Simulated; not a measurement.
# Mg4O4H4F4, PBE: a self-consistent calculation at fixed positions

Program: an electronic-structure code (development build), plane waves with its own PAW datasets. The cell is disordered. It was generated, and needn't be a real material.

## Input

Lengths are in Å, energies in eV and positions fractional. Keys for the starting density, mixing and convergence are left out.

```yaml
crystal:
  lattice:
    - [3.903256, 0.355266, 0.611063]
    - [-0.851236, 6.948882, 1.292905]
    - [-2.728821, -0.331462, 5.569273]
  atoms:
    - { symbol: Mg, position: [0.766909, 0.472966, 0.506707] }
    - { symbol: Mg, position: [0.058541, 0.613098, 0.120791] }
    - { symbol: Mg, position: [0.219673, 0.864804, 0.56179] }
    - { symbol: Mg, position: [0.899436, 0.20475, 0.974033] }
    - { symbol: O, position: [0.545154, 0.409575, 0.109682] }
    - { symbol: O, position: [0.627158, 0.964377, 0.278743] }
    - { symbol: O, position: [0.663829, 0.105896, 0.602722] }
    - { symbol: O, position: [0.841802, 0.187069, 0.357103] }
    - { symbol: H, position: [0.27654, 0.917666, 0.07674] }
    - { symbol: H, position: [0.953322, 0.897347, 0.190614] }
    - { symbol: H, position: [0.495664, 0.751964, 0.335056] }
    - { symbol: H, position: [0.46005, 0.182396, 0.164201] }
    - { symbol: F, position: [0.792285, 0.907997, 0.848867] }
    - { symbol: F, position: [0.345422, 0.545344, 0.800628] }
    - { symbol: F, position: [0.224055, 0.327072, 0.402067] }
    - { symbol: F, position: [0.79563, 0.710816, 0.722999] }
kpoints:
  mp_grid: { grid: [5, 3, 3], shift: [0.0, 0.0, 0.0] }
magnetization:
  spin_polarized: false
scf:
  occupations: { method: fermi_dirac }
  lower_state_search: "off"
hamiltonian:
  pseudopotentials: { kind: paw }
  xc: pbe
basis:
  ecutwfc: 420
```

## Result

- Free energy: -13245.2303 eV per cell, -827.8269 eV per atom (its zero depends on the PAW datasets)
- Energy extrapolated to zero smearing: -13245.1240 eV per cell
- Valence electrons: 96
- k-points at the start of the run: 23
- Spin: not polarised

Electrons near each atom are the smooth valence density's integral over a sphere (radii in Å: Mg 1.40, O 0.95, H 0.66, F 0.96). The spheres may overlap, only waves up to 11 Å⁻¹ are summed, and the values aren't ionic charges.

| Atom | Electrons |
|---|---|
| Mg 1 | 8.75 |
| Mg 2 | 8.75 |
| Mg 3 | 8.62 |
| Mg 4 | 8.69 |
| O 5 | 5.45 |
| O 6 | 5.43 |
| O 7 | 5.38 |
| O 8 | 5.40 |
| H 9 | 0.49 |
| H 10 | 0.54 |
| H 11 | 0.58 |
| H 12 | 0.49 |
| F 13 | 6.68 |
| F 14 | 6.64 |
| F 15 | 6.66 |
| F 16 | 6.74 |

Long-wave Fourier components of the smooth valence density, as its integral over the cell times exp(-iG·r), in electrons:

| h k l | d, Å | Re | Im |
|---|---|---|---|
| 0 1 0 | 7.015 | -3.66 | -0.76 |
| 0 0 1 | 5.840 | -6.07 | 0.67 |
| 0 1 1 | 4.919 | -16.3 | 3.48 |
| 0 1 -1 | 4.154 | 9.38 | -1.61 |
| 1 0 0 | 3.781 | 7.45 | 15.1 |
| 1 0 -1 | 3.730 | 10.0 | 2.20 |
| 0 2 0 | 3.507 | 3.29 | 1.77 |
| 1 1 0 | 3.399 | 6.80 | 9.69 |
| 1 -1 -1 | 3.379 | 5.45 | 1.11 |
| 0 2 1 | 3.262 | -0.04 | -10.4 |
| 1 -1 0 | 3.261 | -6.18 | 6.59 |
| 1 1 -1 | 3.215 | 4.12 | 7.88 |
| 0 0 2 | 2.920 | 5.75 | -2.32 |
| 0 1 2 | 2.875 | 7.85 | -8.67 |

This state isn't known to be the ground state.
